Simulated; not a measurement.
# TiMg15O16, PBE +U: a self-consistent calculation at fixed positions

Program: an electronic-structure code (development build), plane waves with its own PAW datasets. The cell is a crystal's, with a point defect. It was generated, and needn't be a real material.

## Input

Lengths are in Å, energies in eV and positions fractional. Keys for the starting density, mixing and convergence are left out.

```yaml
crystal:
  lattice:
    - [-4.20891655, 4.20891655, 4.20891655]
    - [4.20891655, -4.20891655, 4.20891655]
    - [4.20891655, 4.20891655, -4.20891655]
  atoms:
    - { symbol: Ti, position: [0.0, 0.0, 0.0], spin: 1.0 }
    - { symbol: Mg, position: [0.0, 0.25, 0.75] }
    - { symbol: Mg, position: [0.0, 0.5, 0.5] }
    - { symbol: Mg, position: [0.0, 0.75, 0.25] }
    - { symbol: Mg, position: [0.25, 0.0, 0.75] }
    - { symbol: Mg, position: [0.25, 0.25, 0.5] }
    - { symbol: Mg, position: [0.25, 0.5, 0.25] }
    - { symbol: Mg, position: [0.25, 0.75, 0.0] }
    - { symbol: Mg, position: [0.5, 0.0, 0.5] }
    - { symbol: Mg, position: [0.5, 0.25, 0.25] }
    - { symbol: Mg, position: [0.5, 0.5, 0.0] }
    - { symbol: Mg, position: [0.5, 0.75, 0.75] }
    - { symbol: Mg, position: [0.75, 0.0, 0.25] }
    - { symbol: Mg, position: [0.75, 0.25, 0.0] }
    - { symbol: Mg, position: [0.75, 0.5, 0.75] }
    - { symbol: Mg, position: [0.75, 0.75, 0.5] }
    - { symbol: O, position: [0.5, 0.5, 0.5] }
    - { symbol: O, position: [0.5, 0.75, 0.25] }
    - { symbol: O, position: [0.5, 0.0, 0.0] }
    - { symbol: O, position: [0.5, 0.25, 0.75] }
    - { symbol: O, position: [0.75, 0.5, 0.25] }
    - { symbol: O, position: [0.75, 0.75, 0.0] }
    - { symbol: O, position: [0.75, 0.0, 0.75] }
    - { symbol: O, position: [0.75, 0.25, 0.5] }
    - { symbol: O, position: [0.0, 0.5, 0.0] }
    - { symbol: O, position: [0.0, 0.75, 0.75] }
    - { symbol: O, position: [0.0, 0.0, 0.5] }
    - { symbol: O, position: [0.0, 0.25, 0.25] }
    - { symbol: O, position: [0.25, 0.5, 0.75] }
    - { symbol: O, position: [0.25, 0.75, 0.5] }
    - { symbol: O, position: [0.25, 0.0, 0.25] }
    - { symbol: O, position: [0.25, 0.25, 0.0] }
kpoints:
  mp_grid: { grid: [3, 3, 3], shift: [0.0, 0.0, 0.0] }
magnetization:
  spin_polarized: true
scf:
  occupations: { method: gaussian, width: 0.0714 }
hamiltonian:
  pseudopotentials: { kind: paw }
  xc: pbe
  hubbard:
    sites: [{ species: Ti, l: d, u_eff: 1.44 }]
    projectors: all-electron-ortho-atomic
basis:
  ecutwfc: 420
```

## Result

- Free energy: -40478.8611 eV per cell, -1264.9644 eV per atom (its zero depends on the PAW datasets)
- Energy extrapolated to zero smearing: -40478.8611 eV per cell
- Valence electrons: 258
- k-points at the start of the run: 14 (the crystal's symmetry wasn't imposed)
- Spin: collinear

Electrons near each atom are the smooth valence density's integral over a sphere (radii in Å: Ti 1.40, Mg 1.40, O 0.95). The spheres may overlap, only waves up to 11 Å⁻¹ are summed, and the values aren't ionic charges. The spin moments are the program's own, from other spheres that don't overlap.

| Atom | Electrons | Spin moment, μB |
|---|---|---|
| Ti 1 | 11.59 | 1.25 |
| Mg 2 | 9.75 | 0.00 |
| Mg 3 | 9.73 | 0.00 |
| Mg 4 | 9.75 | 0.00 |
| Mg 5 | 9.75 | 0.00 |
| Mg 6 | 9.75 | 0.00 |
| Mg 7 | 9.75 | 0.00 |
| Mg 8 | 9.75 | 0.00 |
| Mg 9 | 9.73 | 0.00 |
| Mg 10 | 9.75 | 0.00 |
| Mg 11 | 9.73 | 0.00 |
| Mg 12 | 9.75 | 0.00 |
| Mg 13 | 9.75 | 0.00 |
| Mg 14 | 9.75 | 0.00 |
| Mg 15 | 9.75 | 0.00 |
| Mg 16 | 9.75 | 0.00 |
| O 17 | 5.79 | 0.00 |
| O 18 | 5.80 | 0.00 |
| O 19 | 5.79 | 0.00 |
| O 20 | 5.80 | 0.00 |
| O 21 | 5.80 | 0.00 |
| O 22 | 5.81 | 0.01 |
| O 23 | 5.81 | 0.01 |
| O 24 | 5.80 | 0.00 |
| O 25 | 5.79 | 0.00 |
| O 26 | 5.81 | 0.01 |
| O 27 | 5.80 | 0.00 |
| O 28 | 5.81 | 0.01 |
| O 29 | 5.80 | 0.00 |
| O 30 | 5.80 | 0.00 |
| O 31 | 5.81 | 0.01 |
| O 32 | 5.81 | 0.01 |

Eigenvalues of the Hubbard occupation matrices (spin up; spin down):

- Ti 1 3d: 0.09 0.17 0.17 0.97 0.97; 0.07 0.07 0.08 0.16 0.16

Long-wave Fourier components of the smooth valence density, as its integral over the cell times exp(-iG·r), in electrons:

| h k l | d, Å | Re | Im |
|---|---|---|---|
| 0 0 1 | 5.952 | 1.48 | 0.00 |
| 0 1 0 | 5.952 | 1.45 | 0.00 |
| 0 1 -1 | 5.952 | 1.48 | 0.00 |
| 1 0 0 | 5.952 | 1.45 | 0.00 |
| 1 0 -1 | 5.952 | 1.48 | 0.00 |
| 1 -1 0 | 5.952 | 1.45 | 0.00 |
| 1 1 -1 | 4.209 | 1.02 | 0.00 |
| 1 -1 1 | 4.209 | 1.02 | 0.00 |
| 1 -1 -1 | 4.209 | 1.02 | 0.00 |
| 0 1 1 | 3.437 | 0.64 | 0.00 |
| 0 1 -2 | 3.437 | 0.69 | 0.00 |
| 0 2 -1 | 3.437 | 0.64 | 0.00 |
| 1 0 1 | 3.437 | 0.64 | 0.00 |
| 1 0 -2 | 3.437 | 0.69 | 0.00 |

This state isn't known to be the ground state.
